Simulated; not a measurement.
# Ag4Be8, r2SCAN: a self-consistent calculation at fixed positions

Program: an electronic-structure code (development build), plane waves with its own PAW datasets. The cell is strained, with displaced atoms. It was generated, and needn't be a real material.

## Input

Lengths are in Å, energies in eV and positions fractional. Keys for the starting density, mixing and convergence are left out.

```yaml
crystal:
  lattice:
    - [-2.906851, 5.961843, 3.101002]
    - [3.141666, 0.022488, 3.29084]
    - [3.085077, 3.030496, 0.079078]
  atoms:
    - { symbol: Ag, position: [0.989133, 0.046019, 0.999792] }
    - { symbol: Ag, position: [0.479203, 0.480106, 0.995493] }
    - { symbol: Ag, position: [0.107397, 0.388994, 0.259441] }
    - { symbol: Ag, position: [0.634662, 0.863286, 0.246315] }
    - { symbol: Be, position: [0.300626, 0.916276, 0.609133] }
    - { symbol: Be, position: [0.797532, 0.412552, 0.659496] }
    - { symbol: Be, position: [0.069511, 0.69986, 0.637369] }
    - { symbol: Be, position: [0.579244, 0.162859, 0.632684] }
    - { symbol: Be, position: [0.316562, 0.940374, 0.143214] }
    - { symbol: Be, position: [0.82508, 0.451566, 0.130801] }
    - { symbol: Be, position: [0.331525, 0.443645, 0.601185] }
    - { symbol: Be, position: [0.819569, 0.937991, 0.615495] }
kpoints:
  mp_grid: { grid: [3, 5, 5], shift: [0.0, 0.0, 0.0] }
magnetization:
  spin_polarized: false
scf:
  occupations: { method: gaussian, width: 0.2238 }
  lower_state_search: "off"
hamiltonian:
  pseudopotentials: { kind: paw }
  xc: r2scan
basis:
  ecutwfc: 500
```

## Result

- Free energy: -31159.8952 eV per cell, -2596.6579 eV per atom (its zero depends on the PAW datasets)
- Energy extrapolated to zero smearing: -31159.8753 eV per cell
- Valence electrons: 92
- k-points at the start of the run: 38
- Spin: not polarised

Electrons near each atom are the smooth valence density's integral over a sphere (radii in Å: Ag 1.40, Be 1.31). The spheres may overlap, only waves up to 11 Å⁻¹ are summed, and the values aren't ionic charges.

| Atom | Electrons |
|---|---|
| Ag 1 | 18.60 |
| Ag 2 | 18.53 |
| Ag 3 | 18.59 |
| Ag 4 | 18.58 |
| Be 5 | 2.41 |
| Be 6 | 2.47 |
| Be 7 | 2.48 |
| Be 8 | 2.37 |
| Be 9 | 2.39 |
| Be 10 | 2.52 |
| Be 11 | 2.36 |
| Be 12 | 2.47 |

Long-wave Fourier components of the smooth valence density, as its integral over the cell times exp(-iG·r), in electrons:

| h k l | d, Å | Re | Im |
|---|---|---|---|
| 1 0 0 | 6.928 | 2.16 | 1.20 |
| 0 1 0 | 3.878 | -1.97 | -4.14 |
| 0 1 1 | 3.764 | 1.79 | -4.04 |
| 1 0 1 | 3.652 | 0.88 | -1.86 |
| 1 1 1 | 3.642 | 24.3 | 27.3 |
| 1 -1 0 | 3.603 | 23.7 | 30.5 |
| 0 0 1 | 3.525 | 24.9 | -25.1 |
| 2 0 0 | 3.464 | 26.0 | -19.4 |
| 1 1 0 | 3.200 | -0.30 | 0.02 |
| 1 -1 -1 | 3.051 | -0.23 | 2.91 |
| 2 0 1 | 3.000 | 0.23 | 4.54 |
| 2 1 1 | 2.864 | 0.15 | -5.77 |
| 1 0 -1 | 2.799 | -1.86 | 1.72 |
| 2 -1 0 | 2.782 | -5.46 | 7.06 |

This state isn't known to be the ground state.
